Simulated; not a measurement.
# PbVO3, BLYP: a self-consistent calculation at fixed positions

Program: an electronic-structure code (development build), plane waves with its own PAW datasets. The cell matches entry 4004043 of the Crystallography Open Database, at 0.966 times its volume per atom.

## Input

Lengths are in Å, energies in eV and positions fractional. Keys for the starting density, mixing and convergence are left out.

```yaml
crystal:
  lattice:
    - [3.762901, 0.0, 0.0]
    - [0.0, 3.762901, 0.0]
    - [0.0, 0.0, 4.64351162]
  atoms:
    - { symbol: Pb, position: [0.0, 0.0, 0.0] }
    - { symbol: V, position: [0.5, 0.5, 0.5674] }
    - { symbol: O, position: [0.5, 0.5, 0.2102] }
    - { symbol: O, position: [0.5, 0.0, 0.6915] }
    - { symbol: O, position: [0.0, 0.5, 0.6915] }
kpoints:
  mp_grid: { grid: [5, 5, 4], shift: [0.0, 0.0, 0.5] }
magnetization:
  spin_polarized: false
scf:
  occupations: { method: methfessel_paxton, width: 0.0386 }
  lower_state_search: "off"
hamiltonian:
  pseudopotentials: { kind: paw }
  xc: blyp
basis:
  ecutwfc: 420
```

## Result

- Free energy: -16563.7551 eV per cell, -3312.7510 eV per atom (its zero depends on the PAW datasets)
- Energy extrapolated to zero smearing: -16563.7548 eV per cell
- Valence electrons: 45
- k-points at the start of the run: 12
- Spin: not polarised

Electrons near each atom are the smooth valence density's integral over a sphere (radii in Å: Pb 1.40, V 1.40, O 0.95). The spheres may overlap, only waves up to 11 Å⁻¹ are summed, and the values aren't ionic charges.

| Atom | Electrons |
|---|---|
| Pb 1 | 11.97 |
| V 2 | 13.57 |
| O 3 | 5.72 |
| O 4 | 5.74 |
| O 5 | 5.74 |

Long-wave Fourier components of the smooth valence density, as its integral over the cell times exp(-iG·r), in electrons:

| h k l | d, Å | Re | Im |
|---|---|---|---|
| 0 0 1 | 4.644 | -1.72 | 9.05 |
| 0 1 0 | 3.763 | -5.32 | 0.00 |
| 1 0 0 | 3.763 | -5.32 | 0.00 |
| 0 1 1 | 2.924 | 13.6 | 0.93 |
| 0 1 -1 | 2.924 | 13.6 | -0.93 |
| 1 0 1 | 2.924 | 13.6 | 0.93 |
| 1 0 -1 | 2.924 | 13.6 | -0.93 |
| 1 1 0 | 2.661 | 9.87 | 0.00 |
| 1 -1 0 | 2.661 | 9.87 | 0.00 |
| 0 0 2 | 2.322 | 1.29 | -11.8 |
| 1 1 1 | 2.309 | 2.84 | -7.64 |
| 1 1 -1 | 2.309 | 2.84 | 7.64 |
| 1 -1 1 | 2.309 | 2.84 | -7.64 |
| 1 -1 -1 | 2.309 | 2.84 | 7.64 |

This state isn't known to be the ground state.
